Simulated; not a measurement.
# FeNi, PBE0: a self-consistent calculation at fixed positions

Program: an electronic-structure code (development build), plane waves with its own PAW datasets. The cell is a known structure type with other elements put in, at an estimated volume. It was generated, and needn't be a real material.

## Input

Lengths are in Å, energies in eV and positions fractional. Keys for the starting density, mixing and convergence are left out.

```yaml
crystal:
  lattice:
    - [2.553795, 0.0, 0.0]
    - [0.0, 2.553795, 0.0]
    - [0.0, 0.0, 3.488202]
  atoms:
    - { symbol: Fe, position: [0.0, 0.0, 0.0], spin: 4.0 }
    - { symbol: Ni, position: [0.5, 0.5, 0.5], spin: 2.0 }
kpoints:
  mp_grid: { grid: [4, 4, 3], shift: [0, 0, 0] }
magnetization:
  spin_polarized: true
scf:
  occupations: { method: fermi_dirac }
hamiltonian:
  pseudopotentials: { kind: paw }
  xc: pbe0
basis:
  ecutwfc: 420
```

## Result

The hybrid ran on the mesh above. Its free energy and density were then corrected to a 7×7×5 mesh, by adding the change that a PBE run showed between the two meshes.

- Free energy: -10317.3894 eV per cell, -5158.6947 eV per atom (its zero depends on the PAW datasets)
- Valence electrons: 34
- Spin: collinear
- Total spin moment of the cell: about 3.7 μB

Electrons near each atom are the smooth valence density's integral over a sphere (radii in Å: Fe 1.40, Ni 1.38). The spheres may overlap, only waves up to 11 Å⁻¹ are summed, and the values aren't ionic charges. The spin moments are the program's own, from other spheres that don't overlap.

| Atom | Electrons | Spin moment, μB |
|---|---|---|
| Fe 1 | 15.82 | 3.24 |
| Ni 2 | 18.03 | 0.78 |

Long-wave Fourier components of the smooth valence density, as its integral over the cell times exp(-iG·r), in electrons:

| h k l | d, Å | Re | Im |
|---|---|---|---|
| 0 0 1 | 3.488 | -2.26 | 0.00 |
| 0 1 0 | 2.554 | -2.28 | 0.00 |
| 1 0 0 | 2.554 | -2.29 | 0.00 |
| 0 1 1 | 2.061 | 19.3 | 0.00 |
| 0 1 -1 | 2.061 | 19.3 | 0.00 |
| 1 0 1 | 2.061 | 19.3 | 0.00 |
| 1 0 -1 | 2.061 | 19.3 | 0.00 |
| 1 1 0 | 1.806 | 17.1 | 0.00 |
| 1 -1 0 | 1.806 | 17.1 | 0.00 |
| 0 0 2 | 1.744 | 16.5 | 0.00 |
| 1 1 1 | 1.604 | -1.96 | 0.00 |
| 1 1 -1 | 1.604 | -1.96 | 0.00 |
| 1 -1 1 | 1.604 | -1.96 | 0.00 |
| 1 -1 -1 | 1.604 | -1.96 | 0.00 |

This state isn't known to be the ground state.
